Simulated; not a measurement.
# LiCoO2, PBE: a self-consistent calculation at fixed positions

Program: an electronic-structure code (development build), plane waves with its own PAW datasets. The cell matches entry 4505482 of the Crystallography Open Database, at 1.003 times its volume per atom.

## Input

Lengths are in Å, energies in eV and positions fractional. Keys for the starting density, mixing and convergence are left out.

```yaml
crystal:
  lattice:
    - [1.408798, 2.440109, 0.0]
    - [-1.408798, 2.440109, 0.0]
    - [0.0, -1.626739, 4.688191]
  atoms:
    - { symbol: Li, position: [0.0, 0.0, 0.0] }
    - { symbol: Co, position: [0.5, 0.5, 0.5] }
    - { symbol: O, position: [0.2397, 0.2397, 0.7191] }
    - { symbol: O, position: [0.7603, 0.7603, 0.2809] }
kpoints:
  mp_grid: { grid: [7, 7, 4], shift: [0.5, 0.5, 0.5] }
magnetization:
  spin_polarized: false
scf:
  occupations: { method: fermi_dirac }
  lower_state_search: "off"
hamiltonian:
  pseudopotentials: { kind: paw }
  xc: pbe
basis:
  ecutwfc: 420
```

## Result

- Free energy: -6466.7049 eV per cell, -1616.6762 eV per atom (its zero depends on the PAW datasets)
- Energy extrapolated to zero smearing: -6466.7041 eV per cell
- Valence electrons: 32
- k-points at the start of the run: 56
- Spin: not polarised

Electrons near each atom are the smooth valence density's integral over a sphere (radii in Å: Li 1.40, Co 1.39, O 0.95). The spheres may overlap, only waves up to 11 Å⁻¹ are summed, and the values aren't ionic charges.

| Atom | Electrons |
|---|---|
| Li 1 | 3.39 |
| Co 2 | 17.88 |
| O 3 | 5.73 |
| O 4 | 5.73 |

Long-wave Fourier components of the smooth valence density, as its integral over the cell times exp(-iG·r), in electrons:

| h k l | d, Å | Re | Im |
|---|---|---|---|
| 0 0 1 | 4.688 | -14.4 | 0.00 |
| 1 0 0 | 2.404 | -8.88 | 0.00 |
| 0 1 0 | 2.404 | -8.88 | 0.00 |
| 1 1 -1 | 2.404 | -8.88 | 0.00 |
| 0 0 2 | 2.344 | 5.69 | 0.00 |
| 1 0 -1 | 2.305 | 5.20 | 0.00 |
| 1 1 0 | 2.305 | 5.20 | 0.00 |
| 0 1 -1 | 2.305 | 5.20 | 0.00 |
| 1 0 1 | 2.005 | 16.9 | 0.00 |
| 1 1 -2 | 2.005 | 16.9 | 0.00 |
| 0 1 1 | 2.005 | 16.9 | 0.00 |
| 1 1 1 | 1.843 | -5.82 | 0.00 |
| 0 1 -2 | 1.843 | -5.82 | 0.00 |
| 1 0 -2 | 1.843 | -5.82 | 0.00 |

This state isn't known to be the ground state.
